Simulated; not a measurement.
# NiNaH3, PBE: a self-consistent calculation at fixed positions

Program: an electronic-structure code (development build), plane waves with its own PAW datasets. The cell is disordered. It was generated, and needn't be a real material.

## Input

Lengths are in Å, energies in eV and positions fractional. Keys for the starting density, mixing and convergence are left out.

```yaml
crystal:
  lattice:
    - [3.625957, 0.172602, -0.133613]
    - [0.918096, 3.746909, -0.433115]
    - [-0.438024, -0.437045, 3.392701]
  atoms:
    - { symbol: Ni, position: [0.626151, 0.198017, 0.37966] }
    - { symbol: Na, position: [0.99368, 0.530262, 0.02085] }
    - { symbol: H, position: [0.138985, 0.202305, 0.450205] }
    - { symbol: H, position: [0.420013, 0.823161, 0.900577] }
    - { symbol: H, position: [0.937666, 0.845684, 0.610011] }
kpoints:
  mp_grid: { grid: [5, 5, 5], shift: [0.0, 0.0, 0.5] }
magnetization:
  spin_polarized: false
scf:
  occupations: { method: fermi_dirac }
  lower_state_search: "off"
hamiltonian:
  pseudopotentials: { kind: paw }
  xc: pbe
basis:
  ecutwfc: 420
```

## Result

- Free energy: -7370.8768 eV per cell, -1474.1754 eV per atom (its zero depends on the PAW datasets)
- Energy extrapolated to zero smearing: -7370.8495 eV per cell
- Valence electrons: 30
- k-points at the start of the run: 63
- Spin: not polarised

Electrons near each atom are the smooth valence density's integral over a sphere (radii in Å: Ni 1.38, Na 1.40, H 0.66). The spheres may overlap, only waves up to 11 Å⁻¹ are summed, and the values aren't ionic charges.

| Atom | Electrons |
|---|---|
| Ni 1 | 17.38 |
| Na 2 | 8.66 |
| H 3 | 0.63 |
| H 4 | 0.54 |
| H 5 | 0.59 |

Long-wave Fourier components of the smooth valence density, as the integral over the cell of the density times exp(-iG·r), in electrons:

| h k l | d, Å | Re | Im |
|---|---|---|---|
| 0 1 0 | 3.623 | -1.23 | -12.0 |
| 1 0 0 | 3.463 | -2.57 | 9.96 |
| 0 0 1 | 3.311 | -4.15 | -9.97 |
| 1 1 0 | 2.898 | -0.75 | 12.3 |
| 0 1 -1 | 2.777 | -0.42 | 12.6 |
| 1 1 -1 | 2.542 | -17.4 | -4.80 |
| 1 0 -1 | 2.525 | 5.26 | -11.2 |
| 1 0 1 | 2.280 | 16.2 | -1.05 |
| 1 -1 0 | 2.236 | -15.4 | -5.99 |
| 0 1 1 | 2.208 | -16.2 | 7.83 |
| 1 1 1 | 1.940 | -2.08 | -8.53 |
| 1 -1 1 | 1.920 | -2.33 | 9.09 |
| 0 2 0 | 1.812 | -3.73 | -7.30 |
| 1 2 -1 | 1.810 | -0.49 | 5.96 |

This state isn't known to be the ground state. Spin polarisation was switched off, and a magnetic state may lie much lower.
